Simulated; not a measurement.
# Sb2Be2Na2, HSE06: a self-consistent calculation at fixed positions

Program: an electronic-structure code (development build), plane waves with its own PAW datasets. The cell matches entry 7221254 of the Crystallography Open Database, at 0.988 times its volume per atom.

## Input

Lengths are in Å, energies in eV and positions fractional. Keys for the starting density, mixing and convergence are left out.

```yaml
crystal:
  lattice:
    - [4.127142, 0.0, 0.0]
    - [-2.063571, 3.57421, 0.0]
    - [0.0, 0.0, 9.282085]
  atoms:
    - { symbol: Sb, position: [0.3333, 0.6667, 0.25] }
    - { symbol: Sb, position: [0.6666, 0.3333, 0.75] }
    - { symbol: Be, position: [0.3333, 0.6667, 0.75] }
    - { symbol: Be, position: [0.6666, 0.3333, 0.25] }
    - { symbol: Na, position: [0.0, 0.0, 0.0] }
    - { symbol: Na, position: [0.0, 0.0, 0.5] }
kpoints:
  mp_grid: { grid: [4, 4, 1], shift: [0, 0, 0] }
magnetization:
  spin_polarized: false
scf:
  occupations: { method: fermi_dirac }
hamiltonian:
  pseudopotentials: { kind: paw }
  xc: hse06
basis:
  ecutwfc: 420
```

## Result

The hybrid ran on the mesh above. Its free energy and density were then corrected to a 5×5×2 mesh, by adding the change that a PBE run showed between the two meshes.

- Free energy: -16137.8696 eV per cell, -2689.6449 eV per atom (its zero depends on the PAW datasets)
- Valence electrons: 52
- k-points at the start of the run: 7
- Spin: not polarised

Electrons near each atom are the smooth valence density's integral over a sphere (radii in Å: Sb 1.40, Be 1.31, Na 1.40). The spheres may overlap, only waves up to 11 Å⁻¹ are summed, and the values aren't ionic charges.

| Atom | Electrons |
|---|---|
| Sb 1 | 13.34 |
| Sb 2 | 13.34 |
| Be 3 | 1.87 |
| Be 4 | 1.87 |
| Na 5 | 8.22 |
| Na 6 | 8.22 |

Long-wave Fourier components of the smooth valence density, as its integral over the cell times exp(-iG·r), in electrons:

| h k l | d, Å | Re | Im |
|---|---|---|---|
| 0 0 2 | 4.641 | -10.7 | 0.00 |
| 0 1 0 | 3.574 | 3.15 | 0.00 |
| 1 0 0 | 3.574 | 3.15 | 0.00 |
| 1 -1 0 | 3.574 | 3.15 | 0.00 |
| 0 1 1 | 3.336 | 15.6 | 0.00 |
| 0 1 -1 | 3.336 | -15.6 | 0.00 |
| 1 0 1 | 3.336 | -15.6 | 0.00 |
| 1 0 -1 | 3.336 | 15.6 | 0.00 |
| 1 -1 1 | 3.336 | 15.6 | 0.00 |
| 1 -1 -1 | 3.336 | -15.6 | 0.00 |
| 0 1 2 | 2.832 | 21.9 | 0.00 |
| 0 1 -2 | 2.832 | 21.9 | 0.00 |
| 1 0 2 | 2.832 | 21.9 | 0.00 |
| 1 0 -2 | 2.832 | 21.9 | 0.00 |

This state isn't known to be the ground state.
